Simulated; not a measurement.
# Li12Te6O18, a composed functional: a self-consistent calculation at fixed positions

Program: an electronic-structure code (development build), plane waves with its own PAW datasets. The cell is a slab in vacuum. It was generated, and needn't be a real material.

## Input

Lengths are in Å, energies in eV and positions fractional. Keys for the starting density, mixing and convergence are left out.

```yaml
crystal:
  lattice:
    - [5.372869, 0.0, 0.0]
    - [0.61831, 13.596291, 0.0]
    - [0.0, 0.0, 25.050195]
  atoms:
    - { symbol: Li, position: [0.727286, 0.068946, 0.018645] }
    - { symbol: Li, position: [0.162452, 0.093513, 0.195356] }
    - { symbol: Li, position: [0.599348, 0.121316, 0.371978] }
    - { symbol: Li, position: [0.89818, 0.948851, 0.089835] }
    - { symbol: Li, position: [0.340813, 0.973934, 0.268369] }
    - { symbol: Li, position: [0.776304, 0.003084, 0.443074] }
    - { symbol: Li, position: [0.408164, 0.941532, 0.03332] }
    - { symbol: Li, position: [0.836211, 0.966573, 0.209714] }
    - { symbol: Li, position: [0.277302, 0.99336, 0.387619] }
    - { symbol: Li, position: [0.668809, 0.085734, 0.139685] }
    - { symbol: Li, position: [0.097199, 0.114415, 0.31514] }
    - { symbol: Li, position: [0.531658, 0.142516, 0.491128] }
    - { symbol: Te, position: [0.175758, 0.171122, 0.073451] }
    - { symbol: Te, position: [0.614546, 0.197376, 0.250464] }
    - { symbol: Te, position: [0.046674, 0.225588, 0.4241] }
    - { symbol: Te, position: [0.395544, 0.864835, 0.15695] }
    - { symbol: Te, position: [0.828042, 0.89087, 0.333449] }
    - { symbol: Te, position: [0.2574, 0.917308, 0.509327] }
    - { symbol: O, position: [0.910213, 0.094653, 0.085325] }
    - { symbol: O, position: [0.341691, 0.120913, 0.261635] }
    - { symbol: O, position: [0.783424, 0.148132, 0.437493] }
    - { symbol: O, position: [0.743103, 0.922213, 0.019433] }
    - { symbol: O, position: [0.181616, 0.948846, 0.196972] }
    - { symbol: O, position: [0.627256, 0.978058, 0.373703] }
    - { symbol: O, position: [0.661577, 0.939773, 0.143713] }
    - { symbol: O, position: [0.090659, 0.96689, 0.320461] }
    - { symbol: O, position: [0.52237, 0.995942, 0.497664] }
    - { symbol: O, position: [0.38055, 0.087584, 0.032886] }
    - { symbol: O, position: [0.817445, 0.112358, 0.208408] }
    - { symbol: O, position: [0.253808, 0.137737, 0.384636] }
    - { symbol: O, position: [0.343766, 0.157011, 0.139879] }
    - { symbol: O, position: [0.778952, 0.184843, 0.317353] }
    - { symbol: O, position: [0.213054, 0.211627, 0.492065] }
    - { symbol: O, position: [0.224905, 0.878197, 0.090802] }
    - { symbol: O, position: [0.656661, 0.904934, 0.265403] }
    - { symbol: O, position: [0.08964, 0.928548, 0.441927] }
kpoints:
  mp_grid: { grid: [4, 2, 1], shift: [0.5, 0.5, 0.0] }
magnetization:
  spin_polarized: false
scf:
  occupations: { method: fermi_dirac, width: 0.03 }
  lower_state_search: "off"
hamiltonian:
  pseudopotentials: { kind: paw }
  xc: { exchange: { b88: 0.59, slater: 0.41 }, correlation: pbe }
basis:
  ecutwfc: 420
```

## Result

- Free energy: -53948.3358 eV per cell, -1498.5649 eV per atom (its zero depends on the PAW datasets)
- Energy extrapolated to zero smearing: -53948.2821 eV per cell
- Valence electrons: 240
- k-points at the start of the run: 4
- Spin: not polarised

Electrons near each atom are the smooth valence density's integral over a sphere (radii in Å: Li 1.40, Te 1.40, O 0.95). The spheres may overlap, only waves up to 11 Å⁻¹ are summed, and the values aren't ionic charges.

| Atom | Electrons |
|---|---|
| Li 1 | 3.32 |
| Li 2 | 3.83 |
| Li 3 | 3.91 |
| Li 4 | 3.73 |
| Li 5 | 3.76 |
| Li 6 | 3.72 |
| Li 7 | 3.46 |
| Li 8 | 3.87 |
| Li 9 | 3.72 |
| Li 10 | 3.77 |
| Li 11 | 3.79 |
| Li 12 | 3.34 |
| Te 13 | 14.94 |
| Te 14 | 14.80 |
| Te 15 | 14.81 |
| Te 16 | 14.88 |
| Te 17 | 14.85 |
| Te 18 | 14.47 |
| O 19 | 5.77 |
| O 20 | 5.75 |
| O 21 | 5.78 |
| O 22 | 5.41 |
| O 23 | 5.74 |
| O 24 | 5.75 |
| O 25 | 5.78 |
| O 26 | 5.78 |
| O 27 | 5.68 |
| O 28 | 5.71 |
| O 29 | 5.74 |
| O 30 | 5.74 |
| O 31 | 5.68 |
| O 32 | 5.69 |
| O 33 | 5.61 |
| O 34 | 5.67 |
| O 35 | 5.66 |
| O 36 | 5.63 |

Long-wave Fourier components of the smooth valence density, as its integral over the cell times exp(-iG·r), in electrons:

| h k l | d, Å | Re | Im |
|---|---|---|---|
| 0 0 1 | 25.050 | -19.2 | -142 |
| 0 1 0 | 13.596 | 163 | -42.5 |
| 0 0 2 | 12.525 | 12.3 | -2.96 |
| 0 1 1 | 11.950 | -34.2 | -85.9 |
| 0 1 -1 | 11.950 | 18.0 | 105 |
| 0 1 2 | 9.212 | 21.2 | -12.3 |
| 0 1 -2 | 9.212 | -3.58 | 0.55 |
| 0 0 3 | 8.350 | -17.6 | -42.3 |
| 0 1 3 | 7.115 | -26.6 | -30.0 |
| 0 1 -3 | 7.115 | 5.91 | 21.2 |
| 0 2 0 | 6.798 | 20.5 | -7.24 |
| 0 2 1 | 6.561 | -4.79 | -15.3 |
| 0 2 -1 | 6.561 | 9.74 | 0.12 |
| 0 0 4 | 6.263 | 9.73 | -6.91 |

This state isn't known to be the ground state.
